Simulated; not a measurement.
# ThCl6Cs2, a composed functional: a self-consistent calculation at fixed positions

Program: an electronic-structure code (development build), plane waves with its own PAW datasets. The cell is strained, with displaced atoms. It was generated, and needn't be a real material.

## Input

Lengths are in Å, energies in eV and positions fractional. Keys for the starting density, mixing and convergence are left out.

```yaml
crystal:
  lattice:
    - [7.631237, -0.010715, -0.018202]
    - [-3.824898, 6.739997, -0.128702]
    - [-0.014434, -0.126185, 5.938586]
  atoms:
    - { symbol: Th, position: [0.007866, 0.003678, 0.980609] }
    - { symbol: Cl, position: [0.162911, 0.839953, 0.26398] }
    - { symbol: Cl, position: [0.181769, 0.351506, 0.25319] }
    - { symbol: Cl, position: [0.653067, 0.834249, 0.270746] }
    - { symbol: Cl, position: [0.842537, 0.201277, 0.750609] }
    - { symbol: Cl, position: [0.347774, 0.167648, 0.741422] }
    - { symbol: Cl, position: [0.835061, 0.653332, 0.743702] }
    - { symbol: Cs, position: [0.338637, 0.649399, 0.765565] }
    - { symbol: Cs, position: [0.670632, 0.323523, 0.241968] }
kpoints:
  mp_grid: { grid: [2, 2, 2], shift: [0, 0, 0] }
magnetization:
  spin_polarized: false
scf:
  occupations: { method: fermi_dirac }
hamiltonian:
  pseudopotentials: { kind: paw }
  xc:
    exchange: hjs_pbesol
    correlation: pbesol
    exx: { coeff: 0.228, omega: 0.291 }
basis:
  ecutwfc: 420
```

## Result

The hybrid ran on the mesh above. Its free energy and density were then corrected to a 3×3×3 mesh, by adding the change that a PBEsol run showed between the two meshes.

- Free energy: -30739.3181 eV per cell, -3415.4798 eV per atom (its zero depends on the PAW datasets)
- Valence electrons: 72
- k-points at the start of the run: 8
- Spin: not polarised

Electrons near each atom are the smooth valence density's integral over a sphere (radii in Å: Th 1.40, Cl 1.28, Cs 1.40). The spheres may overlap, only waves up to 11 Å⁻¹ are summed, and the values aren't ionic charges.

| Atom | Electrons |
|---|---|
| Th 1 | 8.35 |
| Cl 2 | 6.22 |
| Cl 3 | 6.21 |
| Cl 4 | 6.19 |
| Cl 5 | 6.21 |
| Cl 6 | 6.23 |
| Cl 7 | 6.23 |
| Cs 8 | 6.67 |
| Cs 9 | 6.68 |

Long-wave Fourier components of the smooth valence density, as its integral over the cell times exp(-iG·r), in electrons:

| h k l | d, Å | Re | Im |
|---|---|---|---|
| 0 1 0 | 6.730 | 6.00 | -1.41 |
| 1 -1 0 | 6.647 | 6.58 | -0.37 |
| 1 0 0 | 6.630 | 7.23 | -0.62 |
| 0 0 1 | 5.935 | 7.36 | 0.94 |
| 0 1 -1 | 4.546 | 4.65 | 0.27 |
| 1 0 -1 | 4.478 | 6.79 | -1.75 |
| 1 -1 1 | 4.463 | 6.76 | 0.75 |
| 1 -1 -1 | 4.391 | 4.78 | -0.30 |
| 1 0 1 | 4.369 | 5.69 | 0.62 |
| 0 1 1 | 4.362 | 6.52 | -1.86 |
| 1 -2 0 | 3.873 | 5.37 | -3.77 |
| 1 1 0 | 3.863 | 5.06 | -0.58 |
| 2 -1 0 | 3.816 | 5.06 | -3.46 |
| 0 2 0 | 3.365 | -10.6 | 0.68 |

This state isn't known to be the ground state.
